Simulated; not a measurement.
# Yb2Ca2F2, PBEsol: a self-consistent calculation at fixed positions

Program: an electronic-structure code (development build), plane waves with its own PAW datasets. The cell is a known structure type with other elements put in, at an estimated volume. It was generated, and needn't be a real material.

## Input

Lengths are in Å, energies in eV and positions fractional. Keys for the starting density, mixing and convergence are left out.

```yaml
crystal:
  lattice:
    - [4.367796, 0.0, 0.0]
    - [-2.183898, 3.782624, 0.0]
    - [-2.183898, 1.260871, 7.264203]
  atoms:
    - { symbol: Yb, position: [0.242, 0.758, 0.726], spin: 1, spin_axis: [-0.72523, -0.6879, -0.02892] }
    - { symbol: Yb, position: [0.758, 0.242, 0.274], spin: 1, spin_axis: [0.91045, 0.20772, 0.35767] }
    - { symbol: Ca, position: [0.37, 0.63, 0.11] }
    - { symbol: Ca, position: [0.63, 0.37, 0.89] }
    - { symbol: F, position: [0.122, 0.878, 0.366] }
    - { symbol: F, position: [0.878, 0.122, 0.634] }
kpoints:
  mp_grid: { grid: [5, 5, 3], shift: [0.5, 0.5, 0.0] }
magnetization:
  noncollinear: true
  spin_orbit: false
scf:
  occupations: { method: fermi_dirac }
hamiltonian:
  pseudopotentials: { kind: paw }
  xc: pbesol
basis:
  ecutwfc: 420
```

## Result

- Free energy: -32537.6819 eV per cell, -5422.9470 eV per atom (its zero depends on the PAW datasets)
- Energy extrapolated to zero smearing: -32537.5649 eV per cell
- Valence electrons: 82
- k-points at the start of the run: 24
- Spin: spinor wavefunctions, with every site's spin moment under 0.01 μB

Electrons near each atom are the smooth valence density's integral over a sphere (radii in Å: Yb 1.40, Ca 1.40, F 0.96). The spheres may overlap, only waves up to 11 Å⁻¹ are summed, and the values aren't ionic charges.

| Atom | Electrons |
|---|---|
| Yb 1 | 22.21 |
| Yb 2 | 22.21 |
| Ca 3 | 8.94 |
| Ca 4 | 8.94 |
| F 5 | 6.64 |
| F 6 | 6.64 |

Long-wave Fourier components of the smooth valence density, as its integral over the cell times exp(-iG·r), in electrons:

| h k l | d, Å | Re | Im |
|---|---|---|---|
| 0 0 1 | 7.264 | -1.82 | 0.00 |
| 1 -1 -1 | 3.727 | 1.40 | 0.00 |
| 0 1 0 | 3.727 | 1.40 | 0.00 |
| 1 0 0 | 3.727 | 1.40 | 0.00 |
| 0 0 2 | 3.632 | -33.2 | 0.00 |
| 0 1 1 | 3.573 | -36.2 | 0.00 |
| 1 0 -1 | 3.573 | -36.2 | 0.00 |
| 1 -1 0 | 3.573 | -36.2 | 0.00 |
| 1 0 1 | 3.107 | 10.5 | 0.00 |
| 1 -1 -2 | 3.107 | 10.5 | 0.00 |
| 0 1 -1 | 3.107 | 10.5 | 0.00 |
| 0 1 2 | 2.857 | 6.01 | 0.00 |
| 1 0 -2 | 2.857 | 6.01 | 0.00 |
| 1 -1 1 | 2.857 | 6.01 | 0.00 |

This state isn't known to be the ground state.
